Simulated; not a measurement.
# Fe2C2O6, r2SCAN: a self-consistent calculation at fixed positions

Program: an electronic-structure code (development build), plane waves with its own PAW datasets. The cell is a known structure type with other elements put in, at an estimated volume. It was generated, and needn't be a real material.

## Input

Lengths are in Å, energies in eV and positions fractional. Keys for the starting density, mixing and convergence are left out.

```yaml
crystal:
  lattice:
    - [2.24593432, 3.89006661, 0.0]
    - [-2.24593432, 3.89006661, 0.0]
    - [0.0, -2.59337841, 4.85285687]
  atoms:
    - { symbol: Fe, position: [0.0, 0.0, 0.0] }
    - { symbol: Fe, position: [0.5, 0.5, 0.5] }
    - { symbol: C, position: [0.25, 0.25, 0.75] }
    - { symbol: C, position: [0.75, 0.75, 0.25] }
    - { symbol: O, position: [0.5276, 0.9724, 0.75] }
    - { symbol: O, position: [0.25, 0.5276, 0.75] }
    - { symbol: O, position: [0.9724, 0.25, 0.75] }
    - { symbol: O, position: [0.4724, 0.0276, 0.25] }
    - { symbol: O, position: [0.75, 0.4724, 0.25] }
    - { symbol: O, position: [0.0276, 0.75, 0.25] }
kpoints:
  mp_grid: { grid: [5, 5, 4], shift: [0.0, 0.0, 0.5] }
magnetization:
  spin_polarized: false
scf:
  occupations: { method: fermi_dirac, width: 0.0821 }
  lower_state_search: "off"
hamiltonian:
  pseudopotentials: { kind: paw }
  xc: r2scan
basis:
  ecutwfc: 500
```

## Result

- Free energy: -12882.8110 eV per cell, -1288.2811 eV per atom (its zero depends on the PAW datasets)
- Energy extrapolated to zero smearing: -12882.8110 eV per cell
- Valence electrons: 76
- k-points at the start of the run: 30
- Spin: not polarised

Electrons near each atom are the smooth valence density's integral over a sphere (radii in Å: Fe 1.40, C 1.06, O 0.95). The spheres may overlap, only waves up to 11 Å⁻¹ are summed, and the values aren't ionic charges.

| Atom | Electrons |
|---|---|
| Fe 1 | 15.96 |
| Fe 2 | 15.96 |
| C 3 | 6.45 |
| C 4 | 6.45 |
| O 5 | 6.09 |
| O 6 | 6.09 |
| O 7 | 6.09 |
| O 8 | 6.09 |
| O 9 | 6.09 |
| O 10 | 6.09 |

Long-wave Fourier components of the smooth valence density, as its integral over the cell times exp(-iG·r), in electrons:

| h k l | d, Å | Re | Im |
|---|---|---|---|
| 0 1 -1 | 3.431 | 13.5 | 0.00 |
| 1 0 -1 | 3.431 | 13.5 | 0.00 |
| 1 1 0 | 3.431 | 13.5 | 0.00 |
| 0 1 1 | 2.658 | 30.0 | 0.00 |
| 1 0 1 | 2.658 | 30.0 | 0.00 |
| 1 1 -2 | 2.658 | 30.0 | 0.00 |
| 0 0 2 | 2.426 | -5.90 | 0.00 |
| 1 -1 0 | 2.246 | 12.4 | 0.00 |
| 1 2 -1 | 2.246 | 12.4 | 0.00 |
| 2 1 -1 | 2.246 | 12.4 | 0.00 |
| 1 -1 1 | 2.038 | -14.4 | 0.00 |
| 1 -1 -1 | 2.038 | 14.4 | 0.00 |
| 1 2 0 | 2.038 | -14.4 | 0.00 |
| 1 2 -2 | 2.038 | 14.4 | 0.00 |

This state isn't known to be the ground state.
